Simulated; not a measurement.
# Ba2Si2Zn2, PBE: a self-consistent calculation at fixed positions

Program: an electronic-structure code (development build), plane waves with its own PAW datasets. The cell matches entry 1527803 of the Crystallography Open Database, at 0.987 times its volume per atom.

## Input

Lengths are in Å, energies in eV and positions fractional. Keys for the starting density, mixing and convergence are left out.

```yaml
crystal:
  lattice:
    - [2.184209, 3.783158, 0.0]
    - [-2.184209, 3.783158, 0.0]
    - [0.0, 0.0, 9.641986]
  atoms:
    - { symbol: Ba, position: [0.0, 0.0, 0.0] }
    - { symbol: Ba, position: [0.0, 0.0, 0.5] }
    - { symbol: Si, position: [0.3333, 0.3334, 0.25] }
    - { symbol: Si, position: [0.6666, 0.6667, 0.75] }
    - { symbol: Zn, position: [0.3333, 0.3334, 0.75] }
    - { symbol: Zn, position: [0.6666, 0.6667, 0.25] }
kpoints:
  mp_grid: { grid: [5, 5, 2], shift: [0.0, 0.0, 0.5] }
magnetization:
  spin_polarized: false
scf:
  occupations: { method: fermi_dirac }
  lower_state_search: "off"
hamiltonian:
  pseudopotentials: { kind: paw }
  xc: pbe
basis:
  ecutwfc: 420
```

## Result

- Free energy: -19811.0939 eV per cell, -3301.8490 eV per atom (its zero depends on the PAW datasets)
- Energy extrapolated to zero smearing: -19811.0551 eV per cell
- Valence electrons: 52
- k-points at the start of the run: 9
- Spin: not polarised

Electrons near each atom are the smooth valence density's integral over a sphere (radii in Å: Ba 1.40, Si 1.40, Zn 1.40). The spheres may overlap, only waves up to 11 Å⁻¹ are summed, and the values aren't ionic charges.

| Atom | Electrons |
|---|---|
| Ba 1 | 7.39 |
| Ba 2 | 7.39 |
| Si 3 | 3.26 |
| Si 4 | 3.26 |
| Zn 5 | 11.33 |
| Zn 6 | 11.33 |

Long-wave Fourier components of the smooth valence density, as its integral over the cell times exp(-iG·r), in electrons:

| h k l | d, Å | Re | Im |
|---|---|---|---|
| 0 0 2 | 4.821 | -13.2 | 0.00 |
| 0 1 0 | 3.783 | -1.57 | 0.00 |
| 1 0 0 | 3.783 | -1.57 | 0.00 |
| 1 1 0 | 3.783 | -1.56 | 0.00 |
| 0 1 1 | 3.522 | 12.9 | 0.00 |
| 0 1 -1 | 3.522 | -12.9 | 0.00 |
| 1 0 1 | 3.522 | 12.9 | 0.00 |
| 1 0 -1 | 3.522 | -12.9 | 0.00 |
| 1 1 1 | 3.522 | -12.9 | 0.00 |
| 1 1 -1 | 3.522 | 12.9 | 0.00 |
| 0 1 2 | 2.976 | 16.2 | 0.00 |
| 0 1 -2 | 2.976 | 16.2 | 0.00 |
| 1 0 2 | 2.976 | 16.2 | 0.00 |
| 1 0 -2 | 2.976 | 16.2 | 0.00 |

This state isn't known to be the ground state.
